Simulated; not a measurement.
# HfPd, PBE: a self-consistent calculation at fixed positions

Program: an electronic-structure code (development build), plane waves with its own PAW datasets. The cell is a known structure type with other elements put in, then strained and with its atoms displaced. It was generated, and needn't be a real material.

## Input

Lengths are in Å, energies in eV and positions fractional. Keys for the starting density, mixing and convergence are left out.

```yaml
crystal:
  lattice:
    - [3.124101, -0.005477, -0.006667]
    - [-0.005477, 3.096819, -0.001822]
    - [-0.008307, -0.002271, 3.860514]
  atoms:
    - { symbol: Hf, position: [0.014814, 0.989011, 0.992216] }
    - { symbol: Pd, position: [0.468465, 0.518053, 0.483466] }
kpoints:
  mp_grid: { grid: [6, 6, 5], shift: [0.5, 0.5, 0.5] }
magnetization:
  spin_polarized: false
scf:
  occupations: { method: fermi_dirac }
  lower_state_search: "off"
hamiltonian:
  pseudopotentials: { kind: paw }
  xc: pbe
basis:
  ecutwfc: 420
```

## Result

- Free energy: -22695.3406 eV per cell, -11347.6703 eV per atom (its zero depends on the PAW datasets)
- Energy extrapolated to zero smearing: -22695.3040 eV per cell
- Valence electrons: 44
- k-points at the start of the run: 90
- Spin: not polarised

Electrons near each atom are the smooth valence density's integral over a sphere (radii in Å: Hf 1.40, Pd 1.40). The spheres may overlap, only waves up to 11 Å⁻¹ are summed, and the values aren't ionic charges.

| Atom | Electrons |
|---|---|
| Hf 1 | 23.96 |
| Pd 2 | 17.38 |

Long-wave Fourier components of the smooth valence density, as its integral over the cell times exp(-iG·r), in electrons:

| h k l | d, Å | Re | Im |
|---|---|---|---|
| 0 0 1 | 3.861 | 6.34 | -0.45 |
| 1 0 0 | 3.124 | 5.91 | -4.05 |
| 0 1 0 | 3.097 | 5.75 | 2.59 |
| 1 0 -1 | 2.434 | 24.1 | -1.20 |
| 1 0 1 | 2.423 | 23.7 | 2.17 |
| 0 1 -1 | 2.417 | 23.9 | -1.74 |
| 0 1 1 | 2.414 | 24.0 | 1.64 |
| 1 -1 0 | 2.203 | 21.3 | 0.43 |
| 1 1 0 | 2.196 | 21.8 | 0.39 |
| 0 0 2 | 1.930 | 18.4 | 2.57 |
| 1 -1 -1 | 1.915 | 4.60 | -3.82 |
| 1 -1 1 | 1.912 | 5.21 | -4.04 |
| 1 1 -1 | 1.912 | 4.67 | -0.71 |
| 1 1 1 | 1.905 | 4.81 | -0.98 |

This state isn't known to be the ground state.
